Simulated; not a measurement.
# SiAs2, PBE: a self-consistent calculation at fixed positions

Program: an electronic-structure code (development build), plane waves with its own PAW datasets. The cell is a known structure type with other elements put in, at an estimated volume. It was generated, and needn't be a real material.

## Input

Lengths are in Å, energies in eV and positions fractional. Keys for the starting density, mixing and convergence are left out.

```yaml
crystal:
  lattice:
    - [3.800127, 0.0, 0.0]
    - [-1.900064, 3.291008, 0.0]
    - [0.0, 0.0, 5.957676]
  atoms:
    - { symbol: Si, position: [0.0, 0.0, 0.0] }
    - { symbol: As, position: [0.33333, 0.66667, 0.265] }
    - { symbol: As, position: [0.66667, 0.33333, 0.735] }
kpoints:
  mp_grid: { grid: [6, 6, 3], shift: [0.0, 0.0, 0.5] }
magnetization:
  spin_polarized: false
scf:
  occupations: { method: gaussian, width: 0.0299 }
  lower_state_search: "off"
hamiltonian:
  pseudopotentials: { kind: paw }
  xc: pbe
basis:
  ecutwfc: 420
```

## Result

- Free energy: -10346.7016 eV per cell, -3448.9005 eV per atom (its zero depends on the PAW datasets)
- Energy extrapolated to zero smearing: -10346.7011 eV per cell
- Valence electrons: 34
- k-points at the start of the run: 17
- Spin: not polarised

Electrons near each atom are the smooth valence density's integral over a sphere (radii in Å: Si 1.40, As 1.40). The spheres may overlap, only waves up to 11 Å⁻¹ are summed, and the values aren't ionic charges.

| Atom | Electrons |
|---|---|
| Si 1 | 3.06 |
| As 2 | 13.70 |
| As 3 | 13.70 |

Long-wave Fourier components of the smooth valence density, as its integral over the cell times exp(-iG·r), in electrons:

| h k l | d, Å | Re | Im |
|---|---|---|---|
| 0 0 1 | 5.958 | 0.34 | 0.00 |
| 0 1 0 | 3.291 | -9.27 | 0.00 |
| 1 -1 0 | 3.291 | -9.27 | 0.00 |
| 1 0 0 | 3.291 | -9.27 | 0.00 |
| 0 0 2 | 2.979 | -18.5 | 0.00 |
| 0 1 1 | 2.881 | 18.5 | 0.00 |
| 0 1 -1 | 2.881 | -15.0 | 0.00 |
| 1 0 1 | 2.881 | -15.0 | 0.00 |
| 1 0 -1 | 2.881 | 18.5 | 0.00 |
| 1 -1 1 | 2.881 | 18.5 | 0.00 |
| 1 -1 -1 | 2.881 | -15.0 | 0.00 |
| 0 1 2 | 2.208 | 5.34 | 0.00 |
| 0 1 -2 | 2.208 | 10.4 | 0.00 |
| 1 -1 2 | 2.208 | 5.34 | 0.00 |

This state isn't known to be the ground state.
